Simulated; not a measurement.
# Nb6S6C3, PBE: a self-consistent calculation at fixed positions

Program: an electronic-structure code (development build), plane waves with its own PAW datasets. The cell is a slab in vacuum. It was generated, and needn't be a real material.

## Input

Lengths are in Å, energies in eV and positions fractional. Keys for the starting density, mixing and convergence are left out.

```yaml
crystal:
  lattice:
    - [9.000828, 0.0, 0.0]
    - [-1.538296, 5.308168, 0.0]
    - [0.0, 0.0, 17.390946]
  atoms:
    - { symbol: Nb, position: [0.896806, 0.21894, 0.082003] }
    - { symbol: Nb, position: [0.907088, 0.71284, 0.182205] }
    - { symbol: Nb, position: [0.952215, 0.240719, 0.263463] }
    - { symbol: Nb, position: [0.162972, 0.048515, 0.065336] }
    - { symbol: Nb, position: [0.194973, 0.544892, 0.143811] }
    - { symbol: Nb, position: [0.211929, 0.037276, 0.237164] }
    - { symbol: S, position: [0.34718, 0.446532, 0.041267] }
    - { symbol: S, position: [0.373902, 0.953824, 0.128054] }
    - { symbol: S, position: [0.409526, 0.456214, 0.222206] }
    - { symbol: S, position: [0.675171, 0.303995, 0.008661] }
    - { symbol: S, position: [0.708372, 0.804054, 0.09731] }
    - { symbol: S, position: [0.72518, 0.283139, 0.191104] }
    - { symbol: C, position: [0.025015, 0.616662, 0.068167] }
    - { symbol: C, position: [0.072752, 0.166841, 0.154195] }
    - { symbol: C, position: [0.07116, 0.650094, 0.250408] }
kpoints:
  mp_grid: { grid: [2, 4, 1], shift: [0.5, 0.0, 0.0] }
magnetization:
  spin_polarized: false
scf:
  occupations: { method: gaussian, width: 0.1776 }
  lower_state_search: "off"
hamiltonian:
  pseudopotentials: { kind: paw }
  xc: pbe
basis:
  ecutwfc: 420
```

## Result

- Free energy: -33477.3395 eV per cell, -2231.8226 eV per atom (its zero depends on the PAW datasets)
- Energy extrapolated to zero smearing: -33477.2650 eV per cell
- Valence electrons: 126
- k-points at the start of the run: 4
- Spin: not polarised

Electrons near each atom are the smooth valence density's integral over a sphere (radii in Å: Nb 1.40, S 1.32, C 1.06). The spheres may overlap, only waves up to 11 Å⁻¹ are summed, and the values aren't ionic charges.

| Atom | Electrons |
|---|---|
| Nb 1 | 11.52 |
| Nb 2 | 11.53 |
| Nb 3 | 11.33 |
| Nb 4 | 11.72 |
| Nb 5 | 11.77 |
| Nb 6 | 11.46 |
| S 7 | 5.33 |
| S 8 | 5.43 |
| S 9 | 5.25 |
| S 10 | 5.03 |
| S 11 | 5.25 |
| S 12 | 5.35 |
| C 13 | 3.66 |
| C 14 | 4.21 |
| C 15 | 3.84 |

Long-wave Fourier components of the smooth valence density, as its integral over the cell times exp(-iG·r), in electrons:

| h k l | d, Å | Re | Im |
|---|---|---|---|
| 0 0 1 | 17.391 | 65.2 | -87.5 |
| 0 0 2 | 8.695 | -19.8 | -65.1 |
| 1 0 0 | 8.645 | 37.5 | -15.1 |
| 1 0 1 | 7.741 | 1.33 | -36.5 |
| 1 0 -1 | 7.741 | 27.2 | 24.6 |
| 1 0 2 | 6.131 | -22.8 | -12.0 |
| 1 0 -2 | 6.131 | -5.09 | 24.4 |
| 0 0 3 | 5.797 | -22.0 | -7.60 |
| 0 1 0 | 5.308 | 1.28 | -16.6 |
| 1 -1 0 | 5.217 | 0.41 | -0.20 |
| 0 1 1 | 5.077 | -8.12 | -8.90 |
| 0 1 -1 | 5.077 | 8.74 | -6.58 |
| 1 -1 1 | 4.997 | 0.12 | 0.12 |
| 1 -1 -1 | 4.997 | 0.58 | 0.62 |

This state isn't known to be the ground state.
